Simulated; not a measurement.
# CeAs, r2SCAN: a self-consistent calculation at fixed positions

Program: an electronic-structure code (development build), plane waves with its own PAW datasets. The cell is a known structure type with other elements put in, then strained and with its atoms displaced. It was generated, and needn't be a real material.

## Input

Lengths are in Å, energies in eV and positions fractional. Keys for the starting density, mixing and convergence are left out.

```yaml
crystal:
  lattice:
    - [-0.166889, 3.025704, 2.988381]
    - [2.978698, -0.181531, 3.003022]
    - [2.838901, 2.900549, -0.041734]
  atoms:
    - { symbol: Ce, position: [0.464207, 0.516277, 0.588049] }
    - { symbol: As, position: [0.913328, 0.977476, 0.098318] }
kpoints:
  mp_grid: { grid: [5, 5, 5], shift: [0.0, 0.0, 0.5] }
magnetization:
  spin_polarized: false
scf:
  occupations: { method: gaussian, width: 0.045 }
  lower_state_search: standard
hamiltonian:
  pseudopotentials: { kind: paw }
  xc: r2scan
basis:
  ecutwfc: 500
```

## Result

- Free energy: -11457.1726 eV per cell, -5728.5863 eV per atom (its zero depends on the PAW datasets)
- Energy extrapolated to zero smearing: -11457.1687 eV per cell
- Valence electrons: 27
- k-points at the start of the run: 63
- Spin: not polarised

Electrons near each atom are the smooth valence density's integral over a sphere (radii in Å: Ce 1.40, As 1.40). The spheres may overlap, only waves up to 11 Å⁻¹ are summed, and the values aren't ionic charges.

| Atom | Electrons |
|---|---|
| Ce 1 | 9.27 |
| As 2 | 14.27 |

Long-wave Fourier components of the smooth valence density, as the integral over the cell of the density times exp(-iG·r), in electrons:

| h k l | d, Å | Re | Im |
|---|---|---|---|
| 0 1 0 | 3.614 | 5.34 | 2.22 |
| 1 0 0 | 3.591 | 3.94 | 4.56 |
| 0 0 1 | 3.398 | 4.27 | -3.48 |
| 1 1 1 | 3.336 | 5.97 | 3.00 |
| 1 0 1 | 3.042 | 14.6 | -2.23 |
| 1 1 0 | 3.016 | 12.3 | 7.01 |
| 0 1 1 | 2.981 | 12.5 | -7.33 |
| 1 -1 0 | 2.246 | 9.54 | 3.87 |
| 0 1 -1 | 2.163 | 7.41 | 6.19 |
| 1 0 -1 | 2.131 | 4.39 | 8.31 |
| 2 1 1 | 2.121 | 8.05 | 3.95 |
| 1 2 1 | 2.109 | 8.94 | 0.61 |
| 1 1 2 | 2.029 | 7.05 | -5.10 |
| 1 -1 1 | 1.891 | 5.34 | -1.18 |

This state isn't known to be the ground state. Spin polarisation was switched off, and a magnetic state may lie much lower.
